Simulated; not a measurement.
# F8K2Cu2, PBE: a self-consistent calculation at fixed positions

Program: an electronic-structure code (development build), plane waves with its own PAW datasets. The cell is a known structure type with other elements put in, at an estimated volume. It was generated, and needn't be a real material.

## Input

Lengths are in Å, energies in eV and positions fractional. Keys for the starting density, mixing and convergence are left out.

```yaml
crystal:
  lattice:
    - [4.459553, 0.0, 0.0]
    - [2.229777, -6.960331, 0.0]
    - [0.0, 0.0, -5.530604]
  atoms:
    - { symbol: F, position: [0.9321, 0.1358, 0.965] }
    - { symbol: F, position: [0.0679, 0.8642, 0.465] }
    - { symbol: F, position: [0.4812, 0.0376, 0.6635] }
    - { symbol: F, position: [0.5188, 0.9624, 0.1635] }
    - { symbol: F, position: [0.302, 0.396, 0.7573] }
    - { symbol: F, position: [0.698, 0.604, 0.2573] }
    - { symbol: F, position: [0.3291, 0.3418, 0.245] }
    - { symbol: F, position: [0.6709, 0.6582, 0.745] }
    - { symbol: K, position: [0.137, 0.726, 0.0] }
    - { symbol: K, position: [0.863, 0.274, 0.5] }
    - { symbol: Cu, position: [0.4074, 0.1852, 0.9761] }
    - { symbol: Cu, position: [0.5926, 0.8148, 0.4761] }
kpoints:
  mp_grid: { grid: [4, 3, 3], shift: [0.5, 0.5, 0.0] }
magnetization:
  spin_polarized: false
scf:
  occupations: { method: gaussian, width: 0.0326 }
  lower_state_search: "off"
hamiltonian:
  pseudopotentials: { kind: paw }
  xc: pbe
basis:
  ecutwfc: 420
```

## Result

- Free energy: -22792.4877 eV per cell, -1899.3740 eV per atom (its zero depends on the PAW datasets)
- Energy extrapolated to zero smearing: -22792.4813 eV per cell
- Valence electrons: 112
- k-points at the start of the run: 12
- Spin: not polarised

Electrons near each atom are the smooth valence density's integral over a sphere (radii in Å: F 0.96, K 1.40, Cu 1.40). The spheres may overlap, only waves up to 11 Å⁻¹ are summed, and the values aren't ionic charges.

| Atom | Electrons |
|---|---|
| F 1 | 6.60 |
| F 2 | 6.60 |
| F 3 | 6.67 |
| F 4 | 6.67 |
| F 5 | 6.62 |
| F 6 | 6.62 |
| F 7 | 6.63 |
| F 8 | 6.63 |
| K 9 | 7.85 |
| K 10 | 7.85 |
| Cu 11 | 18.94 |
| Cu 12 | 18.94 |

Long-wave Fourier components of the smooth valence density, as its integral over the cell times exp(-iG·r), in electrons:

| h k l | d, Å | Re | Im |
|---|---|---|---|
| 0 1 0 | 6.960 | 15.5 | 0.00 |
| 0 1 1 | 4.330 | 6.11 | -24.8 |
| 0 1 -1 | 4.330 | -6.11 | -24.8 |
| 1 0 0 | 4.247 | -29.2 | 0.00 |
| 1 1 0 | 4.247 | -29.2 | 0.00 |
| 0 2 0 | 3.480 | -24.6 | 0.00 |
| 1 0 1 | 3.368 | 3.33 | -20.1 |
| 1 0 -1 | 3.368 | -3.33 | -20.1 |
| 1 1 1 | 3.368 | -3.33 | 20.1 |
| 1 1 -1 | 3.368 | 3.33 | 20.1 |
| 1 2 0 | 3.215 | 9.39 | 0.00 |
| 1 -1 0 | 3.215 | 9.39 | 0.00 |
| 0 2 1 | 2.946 | 9.05 | -30.4 |
| 0 2 -1 | 2.946 | -9.05 | -30.4 |

This state isn't known to be the ground state.
